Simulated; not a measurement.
# Sr2H2I2, a composed functional: a self-consistent calculation at fixed positions

Program: an electronic-structure code (development build), plane waves with its own PAW datasets. The cell matches entry 9009184 of the Crystallography Open Database, at 1.020 times its volume per atom.

## Input

Lengths are in Å, energies in eV and positions fractional. Keys for the starting density, mixing and convergence are left out.

```yaml
crystal:
  lattice:
    - [4.39975396, 0.0, 0.0]
    - [0.0, 4.39975396, 0.0]
    - [0.0, 0.0, 8.50558704]
  atoms:
    - { symbol: Sr, position: [0.0, 0.5, 0.2] }
    - { symbol: Sr, position: [0.5, 0.0, 0.8] }
    - { symbol: H, position: [0.0, 0.0, 0.0] }
    - { symbol: H, position: [0.5, 0.5, 0.0] }
    - { symbol: I, position: [0.0, 0.5, 0.7] }
    - { symbol: I, position: [0.5, 0.0, 0.3] }
kpoints:
  mp_grid: { grid: [4, 4, 2], shift: [0.0, 0.0, 0.5] }
magnetization:
  spin_polarized: false
scf:
  occupations: { method: fermi_dirac }
  lower_state_search: "off"
hamiltonian:
  pseudopotentials: { kind: paw }
  xc: { exchange: { rpw86: 0.35, rpbe: 0.65 }, correlation: pbe }
basis:
  ecutwfc: 420
```

## Result

- Free energy: -22236.0334 eV per cell, -3706.0056 eV per atom (its zero depends on the PAW datasets)
- Energy extrapolated to zero smearing: -22236.0334 eV per cell
- Valence electrons: 56
- k-points at the start of the run: 6
- Spin: not polarised

Electrons near each atom are the smooth valence density's integral over a sphere (radii in Å: Sr 1.40, H 0.66, I 1.40). The spheres may overlap, only waves up to 11 Å⁻¹ are summed, and the values aren't ionic charges.

| Atom | Electrons |
|---|---|
| Sr 1 | 7.98 |
| Sr 2 | 7.98 |
| H 3 | 0.61 |
| H 4 | 0.61 |
| I 5 | 15.19 |
| I 6 | 15.19 |

Long-wave Fourier components of the smooth valence density, as its integral over the cell times exp(-iG·r), in electrons:

| h k l | d, Å | Re | Im |
|---|---|---|---|
| 0 0 1 | 8.506 | -2.21 | 0.00 |
| 0 0 2 | 4.253 | -29.1 | 0.00 |
| 0 1 1 | 3.908 | 0.00 | -12.1 |
| 0 1 -1 | 3.908 | 0.00 | 12.1 |
| 1 0 1 | 3.908 | 0.00 | 12.1 |
| 1 0 -1 | 3.908 | 0.00 | -12.1 |
| 1 1 0 | 3.111 | -28.8 | 0.00 |
| 1 -1 0 | 3.111 | -28.8 | 0.00 |
| 0 1 2 | 3.058 | 0.00 | 17.7 |
| 0 1 -2 | 3.058 | 0.00 | -17.7 |
| 1 0 2 | 3.058 | 0.00 | -17.7 |
| 1 0 -2 | 3.058 | 0.00 | 17.7 |
| 1 1 1 | 2.922 | 4.95 | 0.00 |
| 1 1 -1 | 2.922 | 4.95 | 0.00 |

This state isn't known to be the ground state.
